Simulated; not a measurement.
# Rh2NO3Al, r2SCAN: a self-consistent calculation at fixed positions

Program: an electronic-structure code (development build), plane waves with its own PAW datasets. The cell is a known structure type with other elements put in, at an estimated volume. It was generated, and needn't be a real material.

## Input

Lengths are in Å, energies in eV and positions fractional. Keys for the starting density, mixing and convergence are left out.

```yaml
crystal:
  lattice:
    - [0.0, 3.291377, 0.0]
    - [3.291377, 0.0, 0.0]
    - [1.645689, 1.645689, -5.566227]
  atoms:
    - { symbol: Rh, position: [0.6517, 0.6517, 0.6966] }
    - { symbol: "N", position: [0.17, 0.17, 0.66] }
    - { symbol: O, position: [0.5086, 0.0086, 0.9828] }
    - { symbol: O, position: [0.0086, 0.5086, 0.9828] }
    - { symbol: Al, position: [0.0, 0.0, 0.0] }
    - { symbol: O, position: [0.8335, 0.8335, 0.333] }
    - { symbol: Rh, position: [0.3649, 0.3649, 0.2702] }
kpoints:
  mp_grid: { grid: [6, 6, 3], shift: [0.5, 0.5, 0.0] }
magnetization:
  spin_polarized: false
scf:
  occupations: { method: fermi_dirac }
  lower_state_search: "off"
hamiltonian:
  pseudopotentials: { kind: paw }
  xc: r2scan
basis:
  ecutwfc: 500
```

## Result

- Free energy: -15454.4022 eV per cell, -2207.7717 eV per atom (its zero depends on the PAW datasets)
- Energy extrapolated to zero smearing: -15454.2952 eV per cell
- Valence electrons: 60
- k-points at the start of the run: 33
- Spin: not polarised

Electrons near each atom are the smooth valence density's integral over a sphere (radii in Å: Rh 1.40, N 1.02, O 0.95, Al 1.40). The spheres may overlap, only waves up to 11 Å⁻¹ are summed, and the values aren't ionic charges.

| Atom | Electrons |
|---|---|
| Rh 1 | 16.24 |
| N 2 | 4.77 |
| O 3 | 6.04 |
| O 4 | 6.04 |
| Al 5 | 7.33 |
| O 6 | 5.71 |
| Rh 7 | 16.15 |

Long-wave Fourier components of the smooth valence density, as its integral over the cell times exp(-iG·r), in electrons:

| h k l | d, Å | Re | Im |
|---|---|---|---|
| 0 0 1 | 5.566 | 1.03 | -0.49 |
| 0 1 0 | 3.156 | -9.06 | 1.56 |
| 0 1 1 | 3.156 | -9.06 | -1.56 |
| 1 0 0 | 3.156 | -9.06 | 1.56 |
| 1 0 1 | 3.156 | -9.06 | -1.56 |
| 0 0 2 | 2.783 | -12.2 | -1.07 |
| 0 1 2 | 2.462 | 9.49 | 2.33 |
| 0 1 -1 | 2.462 | 9.49 | -2.33 |
| 1 0 2 | 2.462 | 9.49 | 2.33 |
| 1 0 -1 | 2.462 | 9.49 | -2.33 |
| 1 1 1 | 2.327 | 15.3 | 0.00 |
| 1 -1 0 | 2.327 | 15.3 | 0.00 |
| 1 1 0 | 2.147 | -13.0 | 2.02 |
| 1 1 2 | 2.147 | -13.0 | -2.02 |

This state isn't known to be the ground state.
